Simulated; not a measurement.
# Ca2O2Co, revPBE0: a self-consistent calculation at fixed positions

Program: an electronic-structure code (development build), plane waves with its own PAW datasets. The cell is a known structure type with other elements put in, at an estimated volume. It was generated, and needn't be a real material.

## Input

Lengths are in Å, energies in eV and positions fractional. Keys for the starting density, mixing and convergence are left out.

```yaml
crystal:
  lattice:
    - [0.0, 3.70545422, 0.0]
    - [3.70545422, 0.0, 0.0]
    - [1.85272661, 1.85272661, -5.84636254]
  atoms:
    - { symbol: Ca, position: [0.3451, 0.3451, 0.3098] }
    - { symbol: Ca, position: [0.6549, 0.6549, 0.6902] }
    - { symbol: O, position: [0.1273, 0.1273, 0.7454] }
    - { symbol: O, position: [0.8727, 0.8727, 0.2546] }
    - { symbol: Co, position: [0.0, 0.0, 0.0], spin: 3.0 }
kpoints:
  mp_grid: { grid: [3, 3, 2], shift: [0, 0, 0] }
magnetization:
  spin_polarized: true
scf:
  occupations: { method: gaussian, width: 0.1163 }
hamiltonian:
  pseudopotentials: { kind: paw }
  xc: revpbe0
basis:
  ecutwfc: 420
```

## Result

The hybrid ran on the mesh above. Its free energy and density were then corrected to a 5×5×3 mesh, by adding the change that a revPBE run showed between the two meshes.

- Free energy: -9903.9032 eV per cell, -1980.7806 eV per atom (its zero depends on the PAW datasets)
- Valence electrons: 49
- k-points at the start of the run: 8
- Spin: collinear
- Total spin moment of the cell: about 1.0 μB

Electrons near each atom are the smooth valence density's integral over a sphere (radii in Å: Ca 1.40, O 0.95, Co 1.39). The spheres may overlap, only waves up to 11 Å⁻¹ are summed, and the values aren't ionic charges. The spin moments are the program's own, from other spheres that don't overlap.

| Atom | Electrons | Spin moment, μB |
|---|---|---|
| Ca 1 | 8.44 | -0.12 |
| Ca 2 | 8.44 | -0.12 |
| O 3 | 6.01 | 0.11 |
| O 4 | 6.01 | 0.11 |
| Co 5 | 19.88 | 1.39 |

Long-wave Fourier components of the smooth valence density, as its integral over the cell times exp(-iG·r), in electrons:

| h k l | d, Å | Re | Im |
|---|---|---|---|
| 0 0 1 | 5.846 | 9.24 | 0.00 |
| 0 1 0 | 3.532 | 13.3 | 0.00 |
| 0 1 1 | 3.532 | 13.3 | 0.00 |
| 1 0 0 | 3.532 | 13.3 | 0.00 |
| 1 0 1 | 3.532 | 13.3 | 0.00 |
| 0 0 2 | 2.923 | -4.26 | 0.00 |
| 0 1 -1 | 2.686 | 15.6 | 0.00 |
| 1 0 -1 | 2.686 | 15.6 | 0.00 |
| 0 1 2 | 2.686 | 15.6 | 0.00 |
| 1 0 2 | 2.686 | 15.6 | 0.00 |
| 1 -1 0 | 2.620 | 29.7 | 0.00 |
| 1 1 1 | 2.620 | 29.7 | 0.00 |
| 1 1 0 | 2.391 | 7.29 | 0.00 |
| 1 1 2 | 2.391 | 7.28 | 0.00 |

This state isn't known to be the ground state. A hybrid can settle in a wrong state on a partly filled d or f shell, so these values are doubtful.
